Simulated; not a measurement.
# HgPbI3, HSE06: a self-consistent calculation at fixed positions

Program: an electronic-structure code (development build), plane waves with its own PAW datasets. The cell is a known structure type with other elements put in, at an estimated volume. It was generated, and needn't be a real material.

## Input

Lengths are in Å, energies in eV and positions fractional. Keys for the starting density, mixing and convergence are left out.

```yaml
crystal:
  lattice:
    - [5.947877, 0.0, 0.0]
    - [0.0, 5.947877, 0.0]
    - [0.0, 0.0, 5.947877]
  atoms:
    - { symbol: Hg, position: [0.0, 0.0, 0.0] }
    - { symbol: Pb, position: [0.5, 0.5, 0.5] }
    - { symbol: I, position: [0.5, 0.5, 0.0] }
    - { symbol: I, position: [0.0, 0.5, 0.5] }
    - { symbol: I, position: [0.5, 0.0, 0.5] }
kpoints:
  mp_grid: { grid: [2, 2, 2], shift: [0, 0, 0] }
magnetization:
  spin_polarized: false
scf:
  occupations: { method: fermi_dirac }
hamiltonian:
  pseudopotentials: { kind: paw }
  xc: hse06
basis:
  ecutwfc: 420
```

## Result

The hybrid ran on the mesh above. Its free energy and density were then corrected to a 3×3×3 mesh, by adding the change that a PBE run showed between the two meshes.

- Free energy: -48280.1471 eV per cell, -9656.0294 eV per atom (its zero depends on the PAW datasets)
- Valence electrons: 85
- k-points at the start of the run: 4
- Spin: not polarised

Electrons near each atom are the smooth valence density's integral over a sphere (radii in Å: Hg 1.40, Pb 1.40, I 1.40). The spheres may overlap, only waves up to 11 Å⁻¹ are summed, and the values aren't ionic charges.

| Atom | Electrons |
|---|---|
| Hg 1 | 18.45 |
| Pb 2 | 11.89 |
| I 3 | 15.09 |
| I 4 | 15.09 |
| I 5 | 15.09 |

Long-wave Fourier components of the smooth valence density, as its integral over the cell times exp(-iG·r), in electrons:

| h k l | d, Å | Re | Im |
|---|---|---|---|
| 0 0 1 | 5.948 | -8.41 | 0.00 |
| 0 1 0 | 5.948 | -8.41 | 0.00 |
| 1 0 0 | 5.948 | -8.41 | 0.00 |
| 0 1 1 | 4.206 | 12.4 | 0.00 |
| 0 1 -1 | 4.206 | 12.4 | 0.00 |
| 1 0 1 | 4.206 | 12.4 | 0.00 |
| 1 0 -1 | 4.206 | 12.4 | 0.00 |
| 1 1 0 | 4.206 | 12.4 | 0.00 |
| 1 -1 0 | 4.206 | 12.4 | 0.00 |
| 1 1 1 | 3.434 | 39.2 | 0.00 |
| 1 1 -1 | 3.434 | 39.2 | 0.00 |
| 1 -1 1 | 3.434 | 39.2 | 0.00 |
| 1 -1 -1 | 3.434 | 39.2 | 0.00 |
| 0 0 2 | 2.974 | 50.0 | 0.00 |

This state isn't known to be the ground state.
